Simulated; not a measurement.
# CrN, r2SCAN: a self-consistent calculation at fixed positions

Program: an electronic-structure code (development build), plane waves with its own PAW datasets. The cell is a known structure type with other elements put in, at an estimated volume. It was generated, and needn't be a real material.

## Input

Lengths are in Å, energies in eV and positions fractional. Keys for the starting density, mixing and convergence are left out.

```yaml
crystal:
  lattice:
    - [0.0, 2.2471563, 2.2471563]
    - [2.2471563, 0.0, 2.2471563]
    - [2.2471563, 2.2471563, 0.0]
  atoms:
    - { symbol: Cr, position: [0.0, 0.0, 0.0], spin: 3.0 }
    - { symbol: "N", position: [0.25, 0.25, 0.25] }
kpoints:
  mp_grid: { grid: [7, 7, 7], shift: [0.0, 0.0, 0.0] }
magnetization:
  spin_polarized: true
scf:
  occupations: { method: fermi_dirac }
hamiltonian:
  pseudopotentials: { kind: paw }
  xc: r2scan
basis:
  ecutwfc: 500
```

## Result

- Free energy: -3768.7997 eV per cell, -1884.3998 eV per atom (its zero depends on the PAW datasets)
- Energy extrapolated to zero smearing: -3768.7861 eV per cell
- Valence electrons: 19
- k-points at the start of the run: 20
- Spin: collinear
- Total spin moment of the cell: about 2.2 μB

Electrons near each atom are the smooth valence density's integral over a sphere (radii in Å: Cr 1.40, N 1.02). The spheres may overlap, only waves up to 11 Å⁻¹ are summed, and the values aren't ionic charges. The spin moments are the program's own, from other spheres that don't overlap.

| Atom | Electrons | Spin moment, μB |
|---|---|---|
| Cr 1 | 14.03 | 1.91 |
| N 2 | 5.03 | -0.14 |

Long-wave Fourier components of the smooth valence density, as its integral over the cell times exp(-iG·r), in electrons:

| h k l | d, Å | Re | Im |
|---|---|---|---|
| 0 0 1 | 2.595 | 8.40 | -3.02 |
| 0 1 0 | 2.595 | 8.40 | -3.02 |
| 1 0 0 | 2.595 | 8.40 | -3.02 |
| 1 1 1 | 2.595 | 8.40 | 3.02 |
| 0 1 1 | 2.247 | 4.94 | 0.00 |
| 1 0 1 | 2.247 | 4.94 | 0.00 |
| 1 1 0 | 2.247 | 4.94 | 0.00 |
| 0 1 -1 | 1.589 | 6.14 | 0.00 |
| 1 0 -1 | 1.589 | 6.14 | 0.00 |
| 1 1 2 | 1.589 | 6.14 | 0.00 |
| 1 -1 0 | 1.589 | 6.14 | 0.00 |
| 1 2 1 | 1.589 | 6.14 | 0.00 |
| 2 1 1 | 1.589 | 6.14 | 0.00 |
| 0 1 2 | 1.355 | 3.71 | 0.69 |

This state isn't known to be the ground state.
